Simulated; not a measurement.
# Cl6I5Sb, r2SCAN: a self-consistent calculation at fixed positions

Program: an electronic-structure code (development build), plane waves with its own PAW datasets. The cell is a known structure type with other elements put in, then strained and with its atoms displaced. It was generated, and needn't be a real material.

## Input

Lengths are in Å, energies in eV and positions fractional. Keys for the starting density, mixing and convergence are left out.

```yaml
crystal:
  lattice:
    - [7.179873, 0.012651, 0.004817]
    - [1.133396, 7.35849, 0.051997]
    - [0.957845, 0.189878, 7.339265]
  atoms:
    - { symbol: Cl, position: [0.730296, 0.686518, 0.440722] }
    - { symbol: Cl, position: [0.277287, 0.304489, 0.566644] }
    - { symbol: Cl, position: [0.876483, 0.226694, 0.503562] }
    - { symbol: Cl, position: [0.142421, 0.795017, 0.505261] }
    - { symbol: I, position: [0.494, 0.242065, 0.90891] }
    - { symbol: I, position: [0.518182, 0.758855, 0.084044] }
    - { symbol: Sb, position: [0.982997, 0.524475, 0.510105] }
    - { symbol: I, position: [0.668144, 0.235532, 0.185456] }
    - { symbol: I, position: [0.351982, 0.782941, 0.840985] }
    - { symbol: I, position: [0.002208, 0.000792, 0.000908] }
    - { symbol: Cl, position: [0.120605, 0.463749, 0.195576] }
    - { symbol: Cl, position: [0.920992, 0.533889, 0.789396] }
kpoints:
  mp_grid: { grid: [3, 3, 3], shift: [0.5, 0.5, 0.0] }
magnetization:
  spin_polarized: false
scf:
  occupations: { method: fermi_dirac }
  lower_state_search: "off"
hamiltonian:
  pseudopotentials: { kind: paw }
  xc: r2scan
basis:
  ecutwfc: 500
```

## Result

- Free energy: -50642.1271 eV per cell, -4220.1773 eV per atom (its zero depends on the PAW datasets)
- Energy extrapolated to zero smearing: -50642.1266 eV per cell
- Valence electrons: 142
- k-points at the start of the run: 14
- Spin: not polarised

Electrons near each atom are the smooth valence density's integral over a sphere (radii in Å: Cl 1.28, I 1.40, Sb 1.40). The spheres may overlap, only waves up to 11 Å⁻¹ are summed, and the values aren't ionic charges.

| Atom | Electrons |
|---|---|
| Cl 1 | 6.40 |
| Cl 2 | 6.20 |
| Cl 3 | 6.22 |
| Cl 4 | 6.22 |
| I 5 | 15.12 |
| I 6 | 15.37 |
| Sb 7 | 13.59 |
| I 8 | 15.06 |
| I 9 | 15.31 |
| I 10 | 15.00 |
| Cl 11 | 6.20 |
| Cl 12 | 6.46 |

Long-wave Fourier components of the smooth valence density, as its integral over the cell times exp(-iG·r), in electrons:

| h k l | d, Å | Re | Im |
|---|---|---|---|
| 0 1 0 | 7.353 | -5.65 | 1.09 |
| 0 0 1 | 7.337 | 22.1 | 0.90 |
| 1 0 0 | 7.040 | -1.99 | 1.46 |
| 1 1 0 | 5.511 | 8.94 | -1.97 |
| 1 0 1 | 5.426 | -12.9 | -1.69 |
| 0 1 1 | 5.280 | 19.3 | 0.80 |
| 0 1 -1 | 5.111 | 34.9 | 0.07 |
| 1 0 -1 | 4.792 | -49.8 | -2.25 |
| 1 -1 0 | 4.745 | -23.9 | -2.58 |
| 1 1 1 | 4.688 | 30.7 | -5.09 |
| 1 1 -1 | 4.170 | 22.8 | 1.71 |
| 1 -1 1 | 4.103 | 18.0 | 3.71 |
| 1 -1 -1 | 3.876 | -1.97 | 5.79 |
| 0 2 0 | 3.676 | -30.5 | 0.41 |

This state isn't known to be the ground state.
